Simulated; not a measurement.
# As10La2, a composed functional: a self-consistent calculation at fixed positions

Program: an electronic-structure code (development build), plane waves with its own PAW datasets. The cell is a known structure type with other elements put in, then strained and with its atoms displaced. It was generated, and needn't be a real material.

## Input

Lengths are in Å, energies in eV and positions fractional. Keys for the starting density, mixing and convergence are left out.

```yaml
crystal:
  lattice:
    - [5.10649, -0.055146, 0.053281]
    - [-0.109198, 10.361737, -0.02781]
    - [-1.481643, 0.00117, 5.67427]
  atoms:
    - { symbol: As, position: [0.24772, 0.264601, 0.548309] }
    - { symbol: As, position: [0.768327, 0.75052, 0.412449] }
    - { symbol: La, position: [0.433974, 0.256413, 0.165881] }
    - { symbol: La, position: [0.541948, 0.757512, 0.838528] }
    - { symbol: As, position: [0.769666, 0.036436, 0.831464] }
    - { symbol: As, position: [0.150824, 0.556544, 0.099561] }
    - { symbol: As, position: [0.2185, 0.954517, 0.118581] }
    - { symbol: As, position: [0.836728, 0.468211, 0.92229] }
    - { symbol: As, position: [0.891071, 0.090019, 0.54292] }
    - { symbol: As, position: [0.142718, 0.580339, 0.48506] }
    - { symbol: As, position: [0.131523, 0.914168, 0.470802] }
    - { symbol: As, position: [0.858646, 0.397308, 0.523163] }
kpoints:
  mp_grid: { grid: [4, 2, 3], shift: [0.0, 0.5, 0.5] }
magnetization:
  spin_polarized: false
scf:
  occupations: { method: fermi_dirac }
  lower_state_search: "off"
hamiltonian:
  pseudopotentials: { kind: paw }
  xc: { exchange: { pbe: 0.4, rpw86: 0.6 }, correlation: lda }
basis:
  ecutwfc: 420
```

## Result

- Free energy: -61822.7918 eV per cell, -5151.8993 eV per atom (its zero depends on the PAW datasets)
- Energy extrapolated to zero smearing: -61822.7488 eV per cell
- Valence electrons: 172
- k-points at the start of the run: 12
- Spin: not polarised

Electrons near each atom are the smooth valence density's integral over a sphere (radii in Å: As 1.40, La 1.40). The spheres may overlap, only waves up to 11 Å⁻¹ are summed, and the values aren't ionic charges.

| Atom | Electrons |
|---|---|
| As 1 | 14.28 |
| As 2 | 14.14 |
| La 3 | 8.25 |
| La 4 | 8.19 |
| As 5 | 14.51 |
| As 6 | 14.95 |
| As 7 | 14.18 |
| As 8 | 14.82 |
| As 9 | 14.68 |
| As 10 | 14.24 |
| As 11 | 14.41 |
| As 12 | 14.22 |

Long-wave Fourier components of the smooth valence density, as its integral over the cell times exp(-iG·r), in electrons:

| h k l | d, Å | Re | Im |
|---|---|---|---|
| 0 1 0 | 10.360 | -0.54 | 0.99 |
| 0 0 1 | 5.689 | -28.9 | -0.30 |
| 0 2 0 | 5.180 | 25.6 | 2.80 |
| 0 1 -1 | 4.997 | -16.0 | 1.33 |
| 0 1 1 | 4.976 | 7.08 | 9.89 |
| 1 0 0 | 4.953 | 40.3 | -1.75 |
| 1 -1 0 | 4.508 | -8.93 | -0.40 |
| 1 1 0 | 4.431 | -4.87 | 1.02 |
| 1 0 -1 | 4.286 | 2.99 | 1.72 |
| 1 -1 -1 | 3.982 | 5.47 | -3.75 |
| 1 1 -1 | 3.939 | -7.33 | -6.96 |
| 0 2 -1 | 3.840 | 21.0 | -8.11 |
| 0 2 1 | 3.821 | 28.1 | 2.46 |
| 1 -2 0 | 3.620 | 33.6 | 2.79 |

This state isn't known to be the ground state.
